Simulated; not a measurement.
# Ag2K2F8, a composed functional: a self-consistent calculation at fixed positions

Program: an electronic-structure code (development build), plane waves with its own PAW datasets. The cell matches entry 4027806 of the Crystallography Open Database, at 1.014 times its volume per atom.

## Input

Lengths are in Å, energies in eV and positions fractional. Keys for the starting density, mixing and convergence are left out.

```yaml
crystal:
  lattice:
    - [0.0, 5.875003, 0.0]
    - [5.875003, 0.0, 0.0]
    - [2.937502, 2.937502, -5.804165]
  atoms:
    - { symbol: Ag, position: [0.5, 0.0, 0.0] }
    - { symbol: Ag, position: [0.0, 0.5, 0.0] }
    - { symbol: K, position: [0.25, 0.25, 0.5] }
    - { symbol: K, position: [0.75, 0.75, 0.5] }
    - { symbol: F, position: [0.7768, 0.2768, 0.7716] }
    - { symbol: F, position: [0.2768, 0.4516, 0.7716] }
    - { symbol: F, position: [0.4516, 0.9516, 0.7716] }
    - { symbol: F, position: [0.9516, 0.7768, 0.7716] }
    - { symbol: F, position: [0.7232, 0.5484, 0.2284] }
    - { symbol: F, position: [0.2232, 0.7232, 0.2284] }
    - { symbol: F, position: [0.0484, 0.2232, 0.2284] }
    - { symbol: F, position: [0.5484, 0.0484, 0.2284] }
kpoints:
  mp_grid: { grid: [4, 4, 3], shift: [0.5, 0.5, 0.5] }
magnetization:
  spin_polarized: false
scf:
  occupations: { method: methfessel_paxton, width: 0.2073 }
  lower_state_search: "off"
hamiltonian:
  pseudopotentials: { kind: paw }
  xc:
    exchange: { pbe: { weight: 1.0, kappa: 0.75, mu: 0.1497 } }
    correlation: { pbe: { weight: 1.0, beta: 0.0808 } }
basis:
  ecutwfc: 420
```

## Result

- Free energy: -24499.2108 eV per cell, -2041.6009 eV per atom (its zero depends on the PAW datasets)
- Energy extrapolated to zero smearing: -24499.2108 eV per cell
- Valence electrons: 112
- k-points at the start of the run: 16
- Spin: not polarised

Electrons near each atom are the smooth valence density's integral over a sphere (radii in Å: Ag 1.40, K 1.40, F 0.96). The spheres may overlap, only waves up to 11 Å⁻¹ are summed, and the values aren't ionic charges.

| Atom | Electrons |
|---|---|
| Ag 1 | 18.77 |
| Ag 2 | 18.77 |
| K 3 | 7.85 |
| K 4 | 7.85 |
| F 5 | 6.68 |
| F 6 | 6.68 |
| F 7 | 6.68 |
| F 8 | 6.68 |
| F 9 | 6.68 |
| F 10 | 6.68 |
| F 11 | 6.68 |
| F 12 | 6.68 |

Long-wave Fourier components of the smooth valence density, as its integral over the cell times exp(-iG·r), in electrons:

| h k l | d, Å | Re | Im |
|---|---|---|---|
| 0 0 1 | 5.804 | 25.5 | 0.00 |
| 1 -1 0 | 4.154 | -30.4 | 0.00 |
| 1 1 1 | 4.154 | -30.4 | 0.00 |
| 1 1 0 | 3.378 | -39.6 | 0.00 |
| 1 -1 1 | 3.378 | -39.6 | 0.00 |
| 1 -1 -1 | 3.378 | -39.6 | 0.00 |
| 1 1 2 | 3.378 | -39.6 | 0.00 |
| 0 2 1 | 2.938 | 14.8 | 0.00 |
| 2 0 1 | 2.938 | 14.8 | 0.00 |
| 0 0 2 | 2.902 | -7.29 | 0.00 |
| 0 2 0 | 2.621 | 10.8 | 0.00 |
| 2 0 0 | 2.621 | 10.8 | 0.00 |
| 0 2 2 | 2.621 | 10.8 | 0.00 |
| 2 0 2 | 2.621 | 10.8 | 0.00 |

This state isn't known to be the ground state.
